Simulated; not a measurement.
# PdCoO2, r2SCAN +U: a self-consistent calculation at fixed positions

Program: an electronic-structure code (development build), plane waves with its own PAW datasets. The cell matches entry 4515175 of the Crystallography Open Database, at 0.995 times its volume per atom.

## Input

Lengths are in Å, energies in eV and positions fractional. Keys for the starting density, mixing and convergence are left out.

```yaml
crystal:
  lattice:
    - [1.42007703, 0.8198811, 5.9498482]
    - [-1.42007703, 0.8198811, 5.9498482]
    - [0.0, -1.63976219, 5.9498482]
  atoms:
    - { symbol: Pd, position: [0.0, 0.0, 0.0] }
    - { symbol: Co, position: [0.5, 0.5, 0.5] }
    - { symbol: O, position: [0.11215, 0.11215, 0.11215] }
    - { symbol: O, position: [0.88785, 0.88785, 0.88785] }
kpoints:
  mp_grid: { grid: [7, 7, 7], shift: [0.0, 0.0, 0.0] }
magnetization:
  spin_polarized: true
scf:
  occupations: { method: fermi_dirac, width: 0.0215 }
hamiltonian:
  pseudopotentials: { kind: paw }
  xc: r2scan
  hubbard:
    projectors: all-electron-ortho-atomic
    sites: [{ species: Co, l: d, u_eff: 2.72 }]
basis:
  ecutwfc: 500
```

## Result

- Free energy: -13252.1625 eV per cell, -3313.0406 eV per atom (its zero depends on the PAW datasets)
- Energy extrapolated to zero smearing: -13252.1616 eV per cell
- Valence electrons: 47
- k-points at the start of the run: 44
- Spin: collinear
- Total spin moment of the cell: about 0.2 μB

Electrons near each atom are the smooth valence density's integral over a sphere (radii in Å: Pd 1.40, Co 1.39, O 0.95). The spheres may overlap, only waves up to 11 Å⁻¹ are summed, and the values aren't ionic charges. The spin moments are the program's own, from other spheres that don't overlap.

| Atom | Electrons | Spin moment, μB |
|---|---|---|
| Pd 1 | 17.41 | 0.17 |
| Co 2 | 17.91 | 0.01 |
| O 3 | 5.79 | 0.01 |
| O 4 | 5.79 | 0.01 |

Eigenvalues of the Hubbard occupation matrices (spin up; spin down):

- Co 2 3d: 0.34 0.34 0.99 0.99 0.99; 0.33 0.33 0.99 0.99 0.99

Long-wave Fourier components of the smooth valence density, as its integral over the cell times exp(-iG·r), in electrons:

| h k l | d, Å | Re | Im |
|---|---|---|---|
| 1 1 1 | 5.950 | -5.29 | 0.00 |
| 2 2 2 | 2.975 | 19.9 | 0.00 |
| 0 1 0 | 2.437 | 4.16 | 0.00 |
| 0 0 1 | 2.437 | 4.16 | 0.00 |
| 1 0 0 | 2.437 | 4.16 | 0.00 |
| 0 1 1 | 2.371 | 21.3 | 0.00 |
| 1 1 0 | 2.371 | 21.3 | 0.00 |
| 1 0 1 | 2.371 | 21.3 | 0.00 |
| 1 2 1 | 2.154 | 12.1 | 0.00 |
| 1 1 2 | 2.154 | 12.1 | 0.00 |
| 2 1 1 | 2.154 | 12.1 | 0.00 |
| 1 2 2 | 2.025 | -7.76 | 0.00 |
| 2 2 1 | 2.025 | -7.76 | 0.00 |
| 2 1 2 | 2.025 | -7.76 | 0.00 |

This state isn't known to be the ground state.
